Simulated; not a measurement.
# Zn6P4, HSE06: a self-consistent calculation at fixed positions

Program: an electronic-structure code (development build), plane waves with its own PAW datasets. The cell is strained, with displaced atoms. It was generated, and needn't be a real material.

## Input

Lengths are in Å, energies in eV and positions fractional. Keys for the starting density, mixing and convergence are left out.

```yaml
crystal:
  lattice:
    - [5.780399, 0.011057, 0.061255]
    - [0.011057, 5.564267, -0.200321]
    - [0.061255, -0.200321, 5.445304]
  atoms:
    - { symbol: Zn, position: [0.993624, 0.470549, 0.516148] }
    - { symbol: Zn, position: [0.010073, 0.492319, 0.983071] }
    - { symbol: Zn, position: [0.535848, 0.029401, 0.511215] }
    - { symbol: Zn, position: [0.98266, 0.000734, 0.518203] }
    - { symbol: Zn, position: [0.534312, 0.011101, 0.003057] }
    - { symbol: Zn, position: [0.477851, 0.503277, 0.018331] }
    - { symbol: P, position: [0.278508, 0.258788, 0.290492] }
    - { symbol: P, position: [0.282789, 0.768506, 0.740599] }
    - { symbol: P, position: [0.736412, 0.79534, 0.213468] }
    - { symbol: P, position: [0.781438, 0.298746, 0.724627] }
kpoints:
  mp_grid: { grid: [2, 2, 2], shift: [0, 0, 0] }
magnetization:
  spin_polarized: false
scf:
  occupations: { method: methfessel_paxton, width: 0.1261 }
hamiltonian:
  pseudopotentials: { kind: paw }
  xc: hse06
basis:
  ecutwfc: 420
```

## Result

The hybrid ran on the mesh above. Its free energy and density were then corrected to a 3×3×4 mesh, by adding the change that a PBE run showed between the two meshes.

- Free energy: -22936.3314 eV per cell, -2293.6331 eV per atom (its zero depends on the PAW datasets)
- Valence electrons: 92
- k-points at the start of the run: 8
- Spin: not polarised

Electrons near each atom are the smooth valence density's integral over a sphere (radii in Å: Zn 1.40, P 1.39). The spheres may overlap, only waves up to 11 Å⁻¹ are summed, and the values aren't ionic charges.

| Atom | Electrons |
|---|---|
| Zn 1 | 11.80 |
| Zn 2 | 11.38 |
| Zn 3 | 11.61 |
| Zn 4 | 11.47 |
| Zn 5 | 11.63 |
| Zn 6 | 11.37 |
| P 7 | 4.72 |
| P 8 | 4.61 |
| P 9 | 4.90 |
| P 10 | 5.30 |

Long-wave Fourier components of the smooth valence density, as its integral over the cell times exp(-iG·r), in electrons:

| h k l | d, Å | Re | Im |
|---|---|---|---|
| 1 0 0 | 5.779 | -0.56 | 4.08 |
| 0 1 0 | 5.553 | 0.20 | -4.88 |
| 0 0 1 | 5.434 | -0.88 | 2.85 |
| 0 1 -1 | 4.033 | -18.6 | 4.84 |
| 1 1 0 | 4.014 | -18.0 | 5.44 |
| 1 0 1 | 4.003 | -19.0 | 2.11 |
| 1 -1 0 | 3.994 | -19.1 | 7.56 |
| 1 0 -1 | 3.916 | -18.3 | -6.79 |
| 0 1 1 | 3.750 | -17.8 | 3.65 |
| 1 -1 1 | 3.327 | 0.79 | -9.69 |
| 1 1 -1 | 3.288 | -3.74 | -4.53 |
| 1 1 1 | 3.173 | 1.52 | 6.73 |
| 1 -1 -1 | 3.119 | 0.04 | 11.0 |
| 2 0 0 | 2.890 | 41.0 | -1.70 |

This state isn't known to be the ground state.
